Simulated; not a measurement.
# Na2Hg4S8, a composed functional: a self-consistent calculation at fixed positions

Program: an electronic-structure code (development build), plane waves with its own PAW datasets. The cell is a known structure type with other elements put in, at an estimated volume. It was generated, and needn't be a real material.

## Input

Lengths are in Å, energies in eV and positions fractional. Keys for the starting density, mixing and convergence are left out.

```yaml
crystal:
  lattice:
    - [0.0, 5.398349, 5.398349]
    - [5.398349, 0.0, 5.398349]
    - [5.398349, 5.398349, 0.0]
  atoms:
    - { symbol: Na, position: [0.0, 0.0, 0.0] }
    - { symbol: Na, position: [0.25, 0.25, 0.25] }
    - { symbol: Hg, position: [0.625, 0.625, 0.625] }
    - { symbol: Hg, position: [0.125, 0.625, 0.625] }
    - { symbol: Hg, position: [0.625, 0.625, 0.125] }
    - { symbol: Hg, position: [0.625, 0.125, 0.625] }
    - { symbol: S, position: [0.386, 0.386, 0.386] }
    - { symbol: S, position: [0.408, 0.864, 0.864] }
    - { symbol: S, position: [0.386, 0.386, 0.842] }
    - { symbol: S, position: [0.864, 0.408, 0.864] }
    - { symbol: S, position: [0.842, 0.386, 0.386] }
    - { symbol: S, position: [0.864, 0.864, 0.864] }
    - { symbol: S, position: [0.386, 0.842, 0.386] }
    - { symbol: S, position: [0.864, 0.864, 0.408] }
kpoints:
  mp_grid: { grid: [3, 3, 3], shift: [0.0, 0.0, 0.0] }
magnetization:
  spin_polarized: false
scf:
  occupations: { method: fermi_dirac }
  lower_state_search: "off"
hamiltonian:
  pseudopotentials: { kind: paw }
  xc: { exchange: pbe, correlation: pbe }
basis:
  ecutwfc: 420
```

## Result

- Free energy: -65441.4316 eV per cell, -4674.3880 eV per atom (its zero depends on the PAW datasets)
- Energy extrapolated to zero smearing: -65441.2105 eV per cell
- Valence electrons: 146
- k-points at the start of the run: 4
- Spin: not polarised

Electrons near each atom are the smooth valence density's integral over a sphere (radii in Å: Na 1.40, Hg 1.40, S 1.32). The spheres may overlap, only waves up to 11 Å⁻¹ are summed, and the values aren't ionic charges.

| Atom | Electrons |
|---|---|
| Na 1 | 8.52 |
| Na 2 | 8.52 |
| Hg 3 | 18.65 |
| Hg 4 | 18.65 |
| Hg 5 | 18.65 |
| Hg 6 | 18.65 |
| S 7 | 5.23 |
| S 8 | 5.23 |
| S 9 | 5.23 |
| S 10 | 5.23 |
| S 11 | 5.23 |
| S 12 | 5.23 |
| S 13 | 5.23 |
| S 14 | 5.23 |

Long-wave Fourier components of the smooth valence density, as its integral over the cell times exp(-iG·r), in electrons:

| h k l | d, Å | Re | Im |
|---|---|---|---|
| 0 0 1 | 6.234 | -19.7 | 19.7 |
| 0 1 0 | 6.234 | -19.7 | 19.7 |
| 1 0 0 | 6.234 | -19.7 | 19.7 |
| 1 1 1 | 6.234 | -19.7 | -19.7 |
| 0 1 -1 | 3.817 | 15.1 | 0.00 |
| 1 0 -1 | 3.817 | 15.1 | 0.00 |
| 1 1 2 | 3.817 | 15.1 | 0.00 |
| 1 -1 0 | 3.817 | 15.1 | 0.00 |
| 1 2 1 | 3.817 | 15.1 | 0.00 |
| 2 1 1 | 3.817 | 15.1 | 0.00 |
| 0 1 2 | 3.255 | 25.0 | 25.0 |
| 0 2 1 | 3.255 | 25.0 | 25.0 |
| 1 0 2 | 3.255 | 25.0 | 25.0 |
| 1 1 -1 | 3.255 | 25.0 | -25.0 |

This state isn't known to be the ground state.
